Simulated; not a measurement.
# F3BeCa, PBE: a self-consistent calculation at fixed positions

Program: an electronic-structure code (development build), plane waves with its own PAW datasets. The cell is a known structure type with other elements put in, at an estimated volume. It was generated, and needn't be a real material.

## Input

Lengths are in Å, energies in eV and positions fractional. Keys for the starting density, mixing and convergence are left out.

```yaml
crystal:
  lattice:
    - [3.84835, 0.0, 0.0]
    - [0.0, 3.84835, 0.0]
    - [0.0, 0.0, 3.84835]
  atoms:
    - { symbol: F, position: [0.0, 0.5, 0.5] }
    - { symbol: F, position: [0.5, 0.0, 0.5] }
    - { symbol: F, position: [0.5, 0.5, 0.0] }
    - { symbol: Be, position: [0.0, 0.0, 0.0] }
    - { symbol: Ca, position: [0.5, 0.5, 0.5] }
kpoints:
  mp_grid: { grid: [5, 5, 5], shift: [0.5, 0.5, 0.5] }
magnetization:
  spin_polarized: false
scf:
  occupations: { method: fermi_dirac, width: 0.117 }
  lower_state_search: "off"
hamiltonian:
  pseudopotentials: { kind: paw }
  xc: pbe
basis:
  ecutwfc: 420
```

## Result

- Free energy: -4333.6244 eV per cell, -866.7249 eV per atom (its zero depends on the PAW datasets)
- Energy extrapolated to zero smearing: -4333.5864 eV per cell
- Valence electrons: 33
- k-points at the start of the run: 10
- Spin: not polarised

Electrons near each atom are the smooth valence density's integral over a sphere (radii in Å: F 0.96, Be 1.31, Ca 1.40). The spheres may overlap, only waves up to 11 Å⁻¹ are summed, and the values aren't ionic charges.

| Atom | Electrons |
|---|---|
| F 1 | 6.81 |
| F 2 | 6.81 |
| F 3 | 6.81 |
| Be 4 | 0.90 |
| Ca 5 | 10.37 |

Long-wave Fourier components of the smooth valence density, as its integral over the cell times exp(-iG·r), in electrons:

| h k l | d, Å | Re | Im |
|---|---|---|---|
| 0 0 1 | 3.848 | -12.4 | 0.00 |
| 0 1 0 | 3.848 | -12.4 | 0.00 |
| 1 0 0 | 3.848 | -12.4 | 0.00 |
| 0 1 1 | 2.721 | 0.30 | 0.00 |
| 0 1 -1 | 2.721 | 0.30 | 0.00 |
| 1 0 1 | 2.721 | 0.30 | 0.00 |
| 1 0 -1 | 2.721 | 0.30 | 0.00 |
| 1 1 0 | 2.721 | 0.30 | 0.00 |
| 1 -1 0 | 2.721 | 0.30 | 0.00 |
| 1 1 1 | 2.222 | 9.19 | 0.00 |
| 1 1 -1 | 2.222 | 9.19 | 0.00 |
| 1 -1 1 | 2.222 | 9.19 | 0.00 |
| 1 -1 -1 | 2.222 | 9.19 | 0.00 |
| 0 0 2 | 1.924 | 15.0 | 0.00 |

This state isn't known to be the ground state.
